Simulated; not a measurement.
# CuTmSn, PBE: a self-consistent calculation at fixed positions

Program: an electronic-structure code (development build), plane waves with its own PAW datasets. The cell is a known structure type with other elements put in, then strained and with its atoms displaced. It was generated, and needn't be a real material.

## Input

Lengths are in Å, energies in eV and positions fractional. Keys for the starting density, mixing and convergence are left out.

```yaml
crystal:
  lattice:
    - [0.013965, 3.234271, 3.251716]
    - [3.220508, -0.02606, 3.291741]
    - [3.206979, 3.260767, -0.012531]
  atoms:
    - { symbol: Cu, position: [0.256184, 0.178301, 0.269558] }
    - { symbol: Tm, position: [0.516383, 0.47877, 0.498278] }
    - { symbol: Sn, position: [0.039939, 0.955079, 0.968817] }
kpoints:
  mp_grid: { grid: [5, 5, 5], shift: [0.5, 0.0, 0.0] }
magnetization:
  spin_polarized: false
scf:
  occupations: { method: fermi_dirac }
  lower_state_search: "off"
hamiltonian:
  pseudopotentials: { kind: paw }
  xc: pbe
basis:
  ecutwfc: 420
```

## Result

- Free energy: -25561.9669 eV per cell, -8520.6556 eV per atom (its zero depends on the PAW datasets)
- Energy extrapolated to zero smearing: -25561.7567 eV per cell
- Valence electrons: 56
- k-points at the start of the run: 63
- Spin: not polarised

Electrons near each atom are the smooth valence density's integral over a sphere (radii in Å: Cu 1.40, Tm 1.40, Sn 1.40). The spheres may overlap, only waves up to 11 Å⁻¹ are summed, and the values aren't ionic charges.

| Atom | Electrons |
|---|---|
| Cu 1 | 18.59 |
| Tm 2 | 20.87 |
| Sn 3 | 12.35 |

Long-wave Fourier components of the smooth valence density, as its integral over the cell times exp(-iG·r), in electrons:

| h k l | d, Å | Re | Im |
|---|---|---|---|
| 0 1 0 | 3.781 | -1.21 | -14.0 |
| 0 0 1 | 3.760 | -10.1 | -14.1 |
| 1 1 1 | 3.741 | -12.7 | 16.7 |
| 1 0 0 | 3.720 | -8.74 | -16.4 |
| 1 1 0 | 3.278 | 11.4 | -5.29 |
| 1 0 1 | 3.260 | 10.2 | 0.43 |
| 0 1 1 | 3.207 | 9.60 | 1.49 |
| 0 1 -1 | 2.330 | 30.1 | 9.03 |
| 1 2 1 | 2.302 | 27.7 | 13.8 |
| 2 1 1 | 2.293 | 31.4 | 2.14 |
| 1 1 2 | 2.286 | 31.0 | 5.25 |
| 1 -1 0 | 2.286 | 29.0 | -12.1 |
| 1 0 -1 | 2.283 | 31.0 | -3.07 |
| 1 2 0 | 1.985 | -15.1 | 6.96 |

This state isn't known to be the ground state.
